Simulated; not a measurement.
# DyRu2Si2, RPBE: a self-consistent calculation at fixed positions

Program: an electronic-structure code (development build), plane waves with its own PAW datasets. The cell is strained, with displaced atoms. It was generated, and needn't be a real material.

## Input

Lengths are in Å, energies in eV and positions fractional. Keys for the starting density, mixing and convergence are left out.

```yaml
crystal:
  lattice:
    - [0.067688, 4.222405, -0.037725]
    - [4.216809, 0.067688, 0.03098]
    - [2.107001, 2.187968, -4.737478]
  atoms:
    - { symbol: Dy, position: [0.040835, 0.997888, 0.980541], spin: 5, spin_axis: [0.3744, 0.38879, -0.84182] }
    - { symbol: Ru, position: [0.757771, 0.238847, 0.487762], spin: -2, spin_axis: [0.3744, 0.38879, -0.84182] }
    - { symbol: Ru, position: [0.247794, 0.786155, 0.49266], spin: 2, spin_axis: [0.3744, 0.38879, -0.84182] }
    - { symbol: Si, position: [0.353633, 0.352229, 0.288103] }
    - { symbol: Si, position: [0.64711, 0.654836, 0.710847] }
kpoints:
  mp_grid: { grid: [5, 5, 4], shift: [0.5, 0.0, 0.5] }
magnetization:
  noncollinear: true
  spin_orbit: false
scf:
  occupations: { method: fermi_dirac }
hamiltonian:
  pseudopotentials: { kind: paw }
  xc: rpbe
basis:
  ecutwfc: 420
```

## Result

- Free energy: -23670.0565 eV per cell, -4734.0113 eV per atom (its zero depends on the PAW datasets)
- Energy extrapolated to zero smearing: -23669.9583 eV per cell
- Valence electrons: 60
- k-points at the start of the run: 50
- Spin: spinor wavefunctions
- Total spin moment of the cell: about (1.8, 1.8, -4.0) μB

Electrons near each atom are the smooth valence density's integral over a sphere (radii in Å: Dy 1.40, Ru 1.40, Si 1.40). The spheres may overlap, only waves up to 11 Å⁻¹ are summed, and the values aren't ionic charges. The spin moments are the program's own, under a smooth weight round each atom that overlaps its neighbours', so an atom can show some of a neighbour's spin and they needn't add up to the total.

| Atom | Electrons | Spin moment (x, y, z), μB |
|---|---|---|
| Dy 1 | 17.78 | 1.70, 1.76, -3.82 |
| Ru 2 | 15.60 | 0.00, 0.00, -0.01 |
| Ru 3 | 15.61 | 0.00, 0.00, -0.01 |
| Si 4 | 4.15 | 0.00, 0.00, 0.00 |
| Si 5 | 3.99 | 0.00, 0.00, 0.00 |

Long-wave Fourier components of the smooth valence density, as its integral over the cell times exp(-iG·r), in electrons:

| h k l | d, Å | Re | Im |
|---|---|---|---|
| 0 0 1 | 4.733 | -11.1 | 0.37 |
| 1 0 1 | 3.881 | 11.8 | -2.00 |
| 0 1 0 | 3.872 | 16.0 | -0.03 |
| 0 1 1 | 3.829 | 8.22 | 2.10 |
| 1 0 0 | 3.829 | 12.6 | -3.74 |
| 1 1 1 | 3.032 | -4.63 | -0.90 |
| 1 -1 0 | 2.935 | -4.72 | -4.43 |
| 1 1 2 | 2.555 | 27.0 | 0.44 |
| 1 1 0 | 2.550 | 26.4 | -4.20 |
| 1 0 2 | 2.550 | 12.2 | -0.12 |
| 0 1 -1 | 2.545 | 9.94 | -0.92 |
| 1 -1 1 | 2.521 | 26.2 | 0.32 |
| 0 1 2 | 2.508 | 14.4 | 2.88 |
| 1 0 -1 | 2.505 | 10.4 | -3.97 |

This state isn't known to be the ground state. An open f shell has many self-consistent states, and a run often ends in a higher one.
